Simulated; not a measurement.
# O6Al4F, a composed functional: a self-consistent calculation at fixed positions

Program: an electronic-structure code (development build), plane waves with its own PAW datasets. The cell is a crystal's, with a point defect. It was generated, and needn't be a real material.

## Input

Lengths are in Å, energies in eV and positions fractional. Keys for the starting density, mixing and convergence are left out.

```yaml
crystal:
  lattice:
    - [2.477589, 4.106476, -0.029735]
    - [-2.357131, 4.03693, 0.035368]
    - [-0.099374, -2.71151, 4.248371]
  atoms:
    - { symbol: O, position: [0.577397, 0.944695, 0.749353] }
    - { symbol: O, position: [0.239304, 0.572545, 0.7415] }
    - { symbol: O, position: [0.956461, 0.255227, 0.762683] }
    - { symbol: O, position: [0.471177, 0.043135, 0.249877] }
    - { symbol: O, position: [0.755406, 0.438619, 0.249424] }
    - { symbol: O, position: [0.029407, 0.754743, 0.243625] }
    - { symbol: Al, position: [0.327552, 0.381804, 0.075935] }
    - { symbol: Al, position: [0.155378, 0.173103, 0.451025] }
    - { symbol: Al, position: [0.639187, 0.655704, 0.953139] }
    - { symbol: Al, position: [0.859523, 0.831578, 0.529248] }
    - { symbol: F, position: [0.468021, 0.373667, 0.483566] }
kpoints:
  mp_grid: { grid: [5, 5, 4], shift: [0.5, 0.0, 0.0] }
magnetization:
  spin_polarized: false
scf:
  occupations: { method: fermi_dirac }
  lower_state_search: "off"
hamiltonian:
  pseudopotentials: { kind: paw }
  xc: { exchange: r2scan, correlation: pbesol }
total_charge: -1
basis:
  ecutwfc: 500
```

## Result

- Free energy: -6393.8278 eV per cell, -581.2571 eV per atom (its zero depends on the PAW datasets)
- Energy extrapolated to zero smearing: -6393.8278 eV per cell
- Valence electrons: 56
- k-points at the start of the run: 51
- Spin: not polarised

Electrons near each atom are the smooth valence density's integral over a sphere (radii in Å: O 0.95, Al 1.40, F 0.96). The spheres may overlap, only waves up to 11 Å⁻¹ are summed, and the values aren't ionic charges.

| Atom | Electrons |
|---|---|
| O 1 | 5.96 |
| O 2 | 6.13 |
| O 3 | 6.00 |
| O 4 | 6.29 |
| O 5 | 6.06 |
| O 6 | 6.09 |
| Al 7 | 4.38 |
| Al 8 | 3.96 |
| Al 9 | 4.49 |
| Al 10 | 4.80 |
| F 11 | 7.33 |

Long-wave Fourier components of the smooth valence density, as its integral over the cell times exp(-iG·r), in electrons:

| h k l | d, Å | Re | Im |
|---|---|---|---|
| 0 0 1 | 4.249 | -5.90 | -0.91 |
| 1 0 0 | 3.970 | -5.05 | 0.56 |
| 0 1 0 | 3.933 | -4.23 | -3.33 |
| 1 1 -1 | 3.875 | -3.96 | -5.85 |
| 1 0 -1 | 3.550 | 1.04 | 0.28 |
| 1 1 0 | 3.434 | -1.84 | 5.99 |
| 0 1 -1 | 3.412 | 1.16 | 3.75 |
| 0 1 1 | 2.547 | 5.36 | 3.43 |
| 1 0 1 | 2.513 | 8.47 | 2.24 |
| 1 1 -2 | 2.507 | 5.15 | 2.54 |
| 1 -1 0 | 2.416 | -7.06 | -1.70 |
| 2 1 -1 | 2.396 | -9.31 | 4.66 |
| 1 2 -1 | 2.337 | -9.47 | 5.21 |
| 1 0 -2 | 2.203 | -4.58 | -1.69 |

This state isn't known to be the ground state.
